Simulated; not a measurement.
# Ba2Sb2Li2, PBE: a self-consistent calculation at fixed positions

Program: an electronic-structure code (development build), plane waves with its own PAW datasets. The cell is strained, with displaced atoms. It was generated, and needn't be a real material. It carries a charge of -1 e.

## Input

Lengths are in Å, energies in eV and positions fractional. Keys for the starting density, mixing and convergence are left out.

```yaml
crystal:
  lattice:
    - [5.090131, 0.115031, -0.003259]
    - [-2.445446, 4.265779, 0.008864]
    - [-0.005997, 0.015373, 8.990248]
  atoms:
    - { symbol: Ba, position: [0.00209, 0.966928, 0.97652], spin: 0.1667 }
    - { symbol: Ba, position: [0.000765, 0.043576, 0.493507], spin: 0.1667 }
    - { symbol: Sb, position: [0.6566, 0.339118, 0.234205], spin: 0.1667 }
    - { symbol: Sb, position: [0.320905, 0.66255, 0.76355], spin: 0.1667 }
    - { symbol: Li, position: [0.328766, 0.691239, 0.262486], spin: 0.1667 }
    - { symbol: Li, position: [0.690279, 0.330354, 0.755527], spin: 0.1667 }
kpoints:
  mp_grid: { grid: [4, 4, 2], shift: [0.0, 0.5, 0.0] }
magnetization:
  spin_polarized: true
scf:
  occupations: { method: fermi_dirac, width: 0.0839 }
hamiltonian:
  pseudopotentials: { kind: paw }
  xc: pbe
basis:
  ecutwfc: 420
total_charge: -1.0
```

## Result

- Free energy: -25275.4393 eV per cell, -4212.5732 eV per atom (its zero depends on the PAW datasets)
- Energy extrapolated to zero smearing: -25275.3958 eV per cell
- Valence electrons: 57
- k-points at the start of the run: 16
- Spin: collinear
- Total spin moment of the cell: about 0.6 μB

Electrons near each atom are the smooth valence density's integral over a sphere (radii in Å: Ba 1.40, Sb 1.40, Li 1.40). The spheres may overlap, only waves up to 11 Å⁻¹ are summed, and the values aren't ionic charges. The spin moments are the program's own, from other spheres that don't overlap.

| Atom | Electrons | Spin moment, μB |
|---|---|---|
| Ba 1 | 7.43 | 0.04 |
| Ba 2 | 7.40 | 0.09 |
| Sb 3 | 13.18 | -0.01 |
| Sb 4 | 13.22 | -0.01 |
| Li 5 | 2.61 | 0.03 |
| Li 6 | 2.63 | 0.03 |

Long-wave Fourier components of the smooth valence density, as the integral over the cell of the density times exp(-iG·r), in electrons:

| h k l | d, Å | Re | Im |
|---|---|---|---|
| 0 0 1 | 8.990 | 2.39 | 0.93 |
| 0 0 2 | 4.495 | -16.0 | 2.39 |
| 1 0 0 | 4.473 | -1.73 | -0.82 |
| 0 1 0 | 4.320 | -3.01 | -0.16 |
| 1 -1 0 | 4.298 | -2.88 | -0.59 |
| 1 0 1 | 4.006 | 14.2 | 2.38 |
| 1 0 -1 | 4.004 | -16.2 | -1.89 |
| 0 1 1 | 3.899 | -15.7 | 2.39 |
| 0 1 -1 | 3.889 | 13.7 | 1.68 |
| 1 -1 -1 | 3.882 | 14.5 | -1.91 |
| 1 -1 1 | 3.873 | -16.2 | -3.69 |
| 1 0 2 | 3.172 | 21.0 | 2.05 |
| 1 0 -2 | 3.170 | 14.7 | -1.02 |
| 0 1 2 | 3.120 | 14.8 | 0.88 |

This state isn't known to be the ground state.
